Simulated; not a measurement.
# Co4Sb4S4, r2SCAN: a self-consistent calculation at fixed positions

Program: an electronic-structure code (development build), plane waves with its own PAW datasets. The cell is a known structure type with other elements put in, then strained and with its atoms displaced. It was generated, and needn't be a real material.

## Input

Lengths are in Å, energies in eV and positions fractional. Keys for the starting density, mixing and convergence are left out.

```yaml
crystal:
  lattice:
    - [5.931893, -0.014588, 0.059964]
    - [-0.014588, 6.015335, -0.025339]
    - [0.059964, -0.025339, 6.010696]
  atoms:
    - { symbol: Co, position: [0.998405, 0.97596, 0.96715] }
    - { symbol: Co, position: [0.500628, 0.029764, 0.471841] }
    - { symbol: Co, position: [0.471669, 0.525252, 0.004676] }
    - { symbol: Co, position: [0.03514, 0.468543, 0.503478] }
    - { symbol: Sb, position: [0.396563, 0.160341, 0.881708] }
    - { symbol: Sb, position: [0.139296, 0.895673, 0.380446] }
    - { symbol: Sb, position: [0.966166, 0.374037, 0.106219] }
    - { symbol: Sb, position: [0.606927, 0.630168, 0.606959] }
    - { symbol: S, position: [0.352558, 0.440198, 0.39932] }
    - { symbol: S, position: [0.097234, 0.626296, 0.893958] }
    - { symbol: S, position: [0.90059, 0.125039, 0.620806] }
    - { symbol: S, position: [0.628291, 0.865307, 0.082557] }
kpoints:
  mp_grid: { grid: [3, 3, 3], shift: [0.0, 0.0, 0.0] }
magnetization:
  spin_polarized: false
scf:
  occupations: { method: tetrahedron }
  lower_state_search: "off"
hamiltonian:
  pseudopotentials: { kind: paw }
  xc: r2scan
basis:
  ecutwfc: 500
```

## Result

- Free energy: -50145.8407 eV per cell, -4178.8201 eV per atom (its zero depends on the PAW datasets)
- Valence electrons: 152
- k-points at the start of the run: 14
- Spin: not polarised

Electrons near each atom are the smooth valence density's integral over a sphere (radii in Å: Co 1.39, Sb 1.40, S 1.32). The spheres may overlap, only waves up to 11 Å⁻¹ are summed, and the values aren't ionic charges.

| Atom | Electrons |
|---|---|
| Co 1 | 16.95 |
| Co 2 | 16.65 |
| Co 3 | 16.86 |
| Co 4 | 17.18 |
| Sb 5 | 13.22 |
| Sb 6 | 13.21 |
| Sb 7 | 13.43 |
| Sb 8 | 13.25 |
| S 9 | 5.83 |
| S 10 | 5.72 |
| S 11 | 5.44 |
| S 12 | 5.38 |

Long-wave Fourier components of the smooth valence density, as the integral over the cell of the density times exp(-iG·r), in electrons:

| h k l | d, Å | Re | Im |
|---|---|---|---|
| 0 1 0 | 6.015 | -1.94 | -2.03 |
| 0 0 1 | 6.010 | 0.60 | 1.38 |
| 1 0 0 | 5.931 | 1.91 | -13.1 |
| 0 1 -1 | 4.269 | -2.37 | -6.40 |
| 1 0 1 | 4.264 | -1.34 | -9.95 |
| 0 1 1 | 4.234 | -0.26 | -6.90 |
| 1 -1 0 | 4.233 | 4.10 | 0.55 |
| 1 1 0 | 4.213 | -4.20 | -6.54 |
| 1 0 -1 | 4.180 | 8.10 | 9.88 |
| 1 -1 1 | 3.494 | 35.8 | 13.9 |
| 1 1 1 | 3.464 | 25.8 | 3.40 |
| 1 1 -1 | 3.436 | 31.0 | 6.78 |
| 1 -1 -1 | 3.428 | 29.6 | -11.3 |
| 0 2 0 | 3.008 | 47.0 | -0.09 |

This state isn't known to be the ground state. Spin polarisation was switched off, and a magnetic state may lie much lower.
